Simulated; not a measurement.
# BiTl3, a composed functional: a self-consistent calculation at fixed positions

Program: an electronic-structure code (development build), plane waves with its own PAW datasets. The cell is a crystal's, with a point defect. It was generated, and needn't be a real material.

## Input

Lengths are in Å, energies in eV and positions fractional. Keys for the starting density, mixing and convergence are left out.

```yaml
crystal:
  lattice:
    - [-4.220808, -0.003351, 3.476106]
    - [4.241284, 0.063391, 3.500975]
    - [0.033371, 4.196313, 0.036461]
  atoms:
    - { symbol: Bi, position: [0.009522, 0.04221, 0.999179] }
    - { symbol: Tl, position: [0.971695, 0.516898, 0.520485] }
    - { symbol: Tl, position: [0.533005, 0.08122, 0.46155] }
    - { symbol: Tl, position: [0.486317, 0.479317, 0.954182] }
kpoints:
  mp_grid: { grid: [4, 4, 4], shift: [0.5, 0.5, 0.0] }
magnetization:
  spin_polarized: false
scf:
  occupations: { method: fermi_dirac }
  lower_state_search: "off"
hamiltonian:
  pseudopotentials: { kind: paw }
  xc: { exchange: { rpw86: 0.9, rpbe: 0.1 }, correlation: lyp }
basis:
  ecutwfc: 420
```

## Result

- Free energy: -46973.6800 eV per cell, -11743.4200 eV per atom (its zero depends on the PAW datasets)
- Energy extrapolated to zero smearing: -46973.6393 eV per cell
- Valence electrons: 54
- k-points at the start of the run: 32
- Spin: not polarised

Electrons near each atom are the smooth valence density's integral over a sphere (radii in Å: Bi 1.40, Tl 1.40). The spheres may overlap, only waves up to 11 Å⁻¹ are summed, and the values aren't ionic charges.

| Atom | Electrons |
|---|---|
| Bi 1 | 12.83 |
| Tl 2 | 11.28 |
| Tl 3 | 11.30 |
| Tl 4 | 11.30 |

Long-wave Fourier components of the smooth valence density, as its integral over the cell times exp(-iG·r), in electrons:

| h k l | d, Å | Re | Im |
|---|---|---|---|
| 0 1 0 | 5.398 | 0.01 | -8.44 |
| 1 0 0 | 5.368 | 1.68 | 2.37 |
| 1 -1 0 | 4.231 | 1.93 | -3.56 |
| 0 0 1 | 4.196 | 1.32 | 1.64 |
| 1 1 0 | 3.488 | 2.46 | 3.45 |
| 0 1 1 | 3.351 | 1.53 | -5.13 |
| 1 0 1 | 3.311 | 1.61 | -3.37 |
| 1 0 -1 | 3.300 | 0.83 | -4.62 |
| 0 1 -1 | 3.276 | 2.90 | 4.20 |
| 1 -1 -1 | 3.003 | 27.5 | 2.53 |
| 1 -1 1 | 2.956 | 26.7 | 7.85 |
| 1 1 1 | 2.705 | 23.5 | -2.40 |
| 0 2 0 | 2.699 | 21.0 | -8.43 |
| 2 0 0 | 2.684 | 24.0 | -0.13 |

This state isn't known to be the ground state.
